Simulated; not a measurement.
# F6KAgCs2, PBE: a self-consistent calculation at fixed positions

Program: an electronic-structure code (development build), plane waves with its own PAW datasets. The cell is strained, with displaced atoms. It was generated, and needn't be a real material.

## Input

Lengths are in Å, energies in eV and positions fractional. Keys for the starting density, mixing and convergence are left out.

```yaml
crystal:
  lattice:
    - [-0.003685, 4.786353, 4.825167]
    - [4.541993, 0.153356, 4.668127]
    - [4.430439, 4.517759, 0.264909]
  atoms:
    - { symbol: F, position: [0.761221, 0.239506, 0.193386] }
    - { symbol: F, position: [0.228397, 0.7083, 0.282094] }
    - { symbol: F, position: [0.26564, 0.787663, 0.720543] }
    - { symbol: F, position: [0.793484, 0.202896, 0.790437] }
    - { symbol: F, position: [0.228669, 0.24287, 0.758235] }
    - { symbol: F, position: [0.78397, 0.800412, 0.212354] }
    - { symbol: K, position: [0.504211, 0.508117, 0.469971] }
    - { symbol: Ag, position: [0.001996, 0.989943, 0.988367] }
    - { symbol: Cs, position: [0.191601, 0.342235, 0.220992] }
    - { symbol: Cs, position: [0.729251, 0.734243, 0.776077] }
kpoints:
  mp_grid: { grid: [4, 4, 4], shift: [0.5, 0.0, 0.5] }
magnetization:
  spin_polarized: false
scf:
  occupations: { method: fermi_dirac }
  lower_state_search: "off"
hamiltonian:
  pseudopotentials: { kind: paw }
  xc: pbe
basis:
  ecutwfc: 420
```

## Result

- Free energy: -25322.7911 eV per cell, -2532.2791 eV per atom (its zero depends on the PAW datasets)
- Energy extrapolated to zero smearing: -25322.6636 eV per cell
- Valence electrons: 88
- k-points at the start of the run: 32
- Spin: not polarised

Electrons near each atom are the smooth valence density's integral over a sphere (radii in Å: F 0.96, K 1.40, Ag 1.40, Cs 1.40). The spheres may overlap, only waves up to 11 Å⁻¹ are summed, and the values aren't ionic charges.

| Atom | Electrons |
|---|---|
| F 1 | 6.68 |
| F 2 | 6.67 |
| F 3 | 6.67 |
| F 4 | 6.72 |
| F 5 | 6.64 |
| F 6 | 6.72 |
| K 7 | 8.01 |
| Ag 8 | 18.50 |
| Cs 9 | 6.72 |
| Cs 10 | 6.70 |

Long-wave Fourier components of the smooth valence density, as the integral over the cell of the density times exp(-iG·r), in electrons:

| h k l | d, Å | Re | Im |
|---|---|---|---|
| 1 0 0 | 5.421 | 15.2 | -0.06 |
| 1 1 1 | 5.414 | 18.4 | 1.16 |
| 0 1 0 | 5.186 | 9.57 | 1.89 |
| 0 0 1 | 5.016 | 14.2 | 0.24 |
| 1 1 0 | 4.598 | 24.5 | 2.75 |
| 1 0 1 | 4.560 | 25.4 | 6.05 |
| 0 1 1 | 4.486 | 24.8 | 3.20 |
| 2 1 1 | 3.398 | 16.1 | 6.32 |
| 1 2 1 | 3.253 | 14.5 | 6.39 |
| 1 -1 0 | 3.242 | 13.4 | 6.93 |
| 1 0 -1 | 3.171 | 14.3 | 6.45 |
| 1 1 2 | 3.155 | 14.9 | 3.13 |
| 0 1 -1 | 3.098 | 13.5 | -9.67 |
| 2 2 1 | 2.850 | 8.41 | 3.86 |

This state isn't known to be the ground state.
